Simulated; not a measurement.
# FeAlF5Cl, r2SCAN with spin-orbit coupling: a self-consistent calculation at fixed positions

Program: an electronic-structure code (development build), plane waves with its own PAW datasets. The cell is a crystal's, with a point defect. It was generated, and needn't be a real material.

## Input

Lengths are in Å, energies in eV and positions fractional. Keys for the starting density, mixing and convergence are left out.

```yaml
crystal:
  lattice:
    - [-0.072867, -0.071559, 3.894609]
    - [4.170682, -3.421258, 1.933609]
    - [4.203386, 3.373157, -2.085777]
  atoms:
    - { symbol: Fe, position: [0.971468, 0.001009, 0.956236], spin: 4, spin_axis: [0.85811, 0.41963, 0.2959] }
    - { symbol: Al, position: [0.959529, 0.480294, 0.482243] }
    - { symbol: F, position: [0.9375, 0.745268, 0.707404] }
    - { symbol: F, position: [0.045944, 0.259635, 0.2726] }
    - { symbol: F, position: [0.522938, 0.451698, 0.510405] }
    - { symbol: F, position: [0.722955, 0.806234, 0.222794] }
    - { symbol: F, position: [0.306199, 0.194511, 0.808391] }
    - { symbol: Cl, position: [0.28397, 0.395569, 0.098092] }
kpoints:
  mp_grid: { grid: [5, 4, 4], shift: [0.0, 0.5, 0.5] }
magnetization:
  noncollinear: true
  spin_orbit: true
scf:
  occupations: { method: fermi_dirac }
hamiltonian:
  pseudopotentials: { kind: paw_fr }
  xc: r2scan
basis:
  ecutwfc: 500
```

## Result

- Free energy: -10157.0823 eV per cell, -1269.6353 eV per atom (its zero depends on the PAW datasets)
- Energy extrapolated to zero smearing: -10157.0797 eV per cell
- Valence electrons: 61
- k-points at the start of the run: 80
- Spin: spinor wavefunctions
- Total spin moment of the cell: about (2.6, 1.3, 0.9) μB

Electrons near each atom are the smooth valence density's integral over a sphere (radii in Å: Fe 1.40, Al 1.40, F 0.96, Cl 1.28). The spheres may overlap, only waves up to 11 Å⁻¹ are summed, and the values aren't ionic charges. The spin moments are the program's own, under a smooth weight round each atom that overlaps its neighbours', so an atom can show some of a neighbour's spin and they needn't add up to the total.

| Atom | Electrons | Spin moment (x, y, z), μB |
|---|---|---|
| Fe 1 | 14.58 | 3.05, 1.49, 1.05 |
| Al 2 | 2.77 | 0.00, 0.00, 0.00 |
| F 3 | 6.72 | 0.09, 0.04, 0.03 |
| F 4 | 6.80 | -0.17, -0.08, -0.06 |
| F 5 | 6.80 | -0.04, -0.02, -0.01 |
| F 6 | 6.70 | 0.04, 0.02, 0.01 |
| F 7 | 6.75 | 0.04, 0.02, 0.02 |
| Cl 8 | 6.34 | -0.47, -0.23, -0.16 |

Long-wave Fourier components of the smooth valence density, as its integral over the cell times exp(-iG·r), in electrons:

| h k l | d, Å | Re | Im |
|---|---|---|---|
| 0 1 0 | 5.272 | 5.63 | -5.45 |
| 0 0 1 | 5.207 | 10.6 | 0.30 |
| 0 1 1 | 4.185 | 14.7 | 3.11 |
| 1 0 -1 | 3.579 | 8.82 | -5.87 |
| 1 1 0 | 3.479 | -0.71 | 7.49 |
| 1 1 -1 | 3.423 | 10.4 | -0.63 |
| 0 1 -1 | 3.360 | 17.9 | -6.77 |
| 1 0 0 | 3.314 | 13.3 | 0.20 |
| 1 0 -2 | 2.684 | -5.51 | -5.04 |
| 1 -1 -1 | 2.647 | -7.05 | 3.61 |
| 0 2 0 | 2.636 | -2.44 | 5.78 |
| 1 2 0 | 2.616 | -5.23 | -1.46 |
| 0 0 2 | 2.604 | -2.78 | 2.64 |
| 0 2 1 | 2.588 | 14.9 | 1.36 |

A later search on this cell and these settings reached a lower state, so the state above isn't the ground state.
